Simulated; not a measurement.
# B4Fe2Ti4, a composed functional: a self-consistent calculation at fixed positions

Program: an electronic-structure code (development build), plane waves with its own PAW datasets. The cell is a known structure type with other elements put in, then strained and with its atoms displaced. It was generated, and needn't be a real material.

## Input

Lengths are in Å, energies in eV and positions fractional. Keys for the starting density, mixing and convergence are left out.

```yaml
crystal:
  lattice:
    - [5.664246, 0.028039, -0.024909]
    - [0.028039, 5.669967, -0.009978]
    - [-0.013842, -0.005545, 3.17612]
  atoms:
    - { symbol: B, position: [0.422052, 0.9033, 0.011163] }
    - { symbol: B, position: [0.129633, 0.394589, 0.023208] }
    - { symbol: B, position: [0.610988, 0.099891, 0.003169] }
    - { symbol: B, position: [0.904553, 0.628194, 0.970771] }
    - { symbol: Fe, position: [0.009454, 0.009761, 0.002886] }
    - { symbol: Fe, position: [0.495328, 0.51428, 0.97951] }
    - { symbol: Ti, position: [0.165819, 0.680487, 0.487002] }
    - { symbol: Ti, position: [0.326539, 0.169085, 0.462455] }
    - { symbol: Ti, position: [0.824983, 0.330685, 0.527751] }
    - { symbol: Ti, position: [0.664916, 0.812064, 0.459842] }
kpoints:
  mp_grid: { grid: [3, 3, 6], shift: [0.5, 0.5, 0.0] }
magnetization:
  spin_polarized: false
scf:
  occupations: { method: fermi_dirac }
  lower_state_search: "off"
hamiltonian:
  pseudopotentials: { kind: paw }
  xc:
    exchange: { pbe: { weight: 1.0, kappa: 1.277, mu: 0.1152 } }
    correlation: { pbe: { weight: 1.0, beta: 0.0503 } }
basis:
  ecutwfc: 420
```

## Result

- Free energy: -19393.4399 eV per cell, -1939.3440 eV per atom (its zero depends on the PAW datasets)
- Energy extrapolated to zero smearing: -19393.3704 eV per cell
- Valence electrons: 92
- k-points at the start of the run: 28
- Spin: not polarised

Electrons near each atom are the smooth valence density's integral over a sphere (radii in Å: B 1.15, Fe 1.40, Ti 1.40). The spheres may overlap, only waves up to 11 Å⁻¹ are summed, and the values aren't ionic charges.

| Atom | Electrons |
|---|---|
| B 1 | 3.48 |
| B 2 | 3.15 |
| B 3 | 3.34 |
| B 4 | 3.17 |
| Fe 5 | 16.13 |
| Fe 6 | 16.16 |
| Ti 7 | 11.52 |
| Ti 8 | 11.55 |
| Ti 9 | 11.34 |
| Ti 10 | 11.64 |

Long-wave Fourier components of the smooth valence density, as its integral over the cell times exp(-iG·r), in electrons:

| h k l | d, Å | Re | Im |
|---|---|---|---|
| 0 1 0 | 5.670 | -0.01 | 1.51 |
| 1 0 0 | 5.664 | -0.51 | -1.26 |
| 1 1 0 | 4.027 | 13.1 | -3.10 |
| 1 -1 0 | 3.987 | 14.2 | 0.52 |
| 0 0 1 | 3.176 | -0.42 | -1.85 |
| 0 2 0 | 2.835 | 6.30 | -3.88 |
| 2 0 0 | 2.832 | 8.65 | -1.79 |
| 1 0 -1 | 2.781 | 1.57 | -1.35 |
| 0 1 -1 | 2.775 | -0.58 | 3.31 |
| 0 1 1 | 2.767 | 2.11 | -3.72 |
| 1 0 1 | 2.760 | -2.00 | -0.41 |
| 1 2 0 | 2.545 | -15.3 | -1.01 |
| 2 1 0 | 2.543 | 17.1 | 0.13 |
| 1 -2 0 | 2.525 | 14.9 | -1.95 |

This state isn't known to be the ground state.
